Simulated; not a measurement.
# CBr2, r2SCAN: a self-consistent calculation at fixed positions

Program: an electronic-structure code (development build), plane waves with its own PAW datasets. The system is an isolated atom, molecule or cluster in a periodic box.

## Input

Lengths are in Å, energies in eV and positions fractional. Keys for the starting density, mixing and convergence are left out.

```yaml
crystal:
  lattice:
    - [9.883636, 0.0, 0.0]
    - [0.0, 9.600795, 0.0]
    - [0.0, 0.0, 9.019206]
  atoms:
    - { symbol: C, position: [0.578306295, 0.508886874, 0.59044991], spin: 2.0 }
    - { symbol: Br, position: [0.407839462, 0.61187612, 0.551956177] }
    - { symbol: Br, position: [0.592160538, 0.38812388, 0.40955009] }
kpoints:
  mp_grid: { grid: [1, 1, 1], shift: [0.0, 0.0, 0.0] }
magnetization:
  spin_polarized: true
scf:
  occupations: { method: fermi_dirac }
hamiltonian:
  pseudopotentials: { kind: paw }
  xc: r2scan
basis:
  ecutwfc: 500
```

## Result

- Free energy: -5833.6641 eV per cell, -1944.5547 eV per atom (its zero depends on the PAW datasets)
- Energy extrapolated to zero smearing: -5833.6640 eV per cell
- Valence electrons: 18
- k-points at the start of the run: 1
- Spin: collinear, with every site's spin moment under 0.01 μB

Electrons near each atom are the smooth valence density's integral over a sphere (radii in Å: C 1.06, Br 1.40). The spheres may overlap, only waves up to 11 Å⁻¹ are summed, and the values aren't ionic charges.

| Atom | Electrons |
|---|---|
| C 1 | 3.27 |
| Br 2 | 6.10 |
| Br 3 | 6.08 |

Long-wave Fourier components of the smooth valence density, as its integral over the cell times exp(-iG·r), in electrons:

| h k l | d, Å | Re | Im |
|---|---|---|---|
| 1 0 0 | 9.884 | -14.1 | 1.81 |
| 0 1 0 | 9.601 | -13.5 | 0.20 |
| 0 0 1 | 9.019 | -14.4 | 0.67 |
| 1 1 0 | 6.887 | 14.6 | -1.90 |
| 1 -1 0 | 6.887 | 6.55 | -1.47 |
| 1 0 1 | 6.662 | 13.0 | -1.72 |
| 1 0 -1 | 6.662 | 9.49 | -0.47 |
| 0 1 1 | 6.574 | 7.47 | -1.41 |
| 0 1 -1 | 6.574 | 14.1 | 0.43 |
| 1 1 1 | 5.473 | -10.2 | 1.87 |
| 1 1 -1 | 5.473 | -13.3 | 1.13 |
| 1 -1 1 | 5.473 | -8.74 | 1.88 |
| 1 -1 -1 | 5.473 | -1.60 | -0.60 |
| 2 0 0 | 4.942 | 5.68 | -2.55 |

This state isn't known to be the ground state.
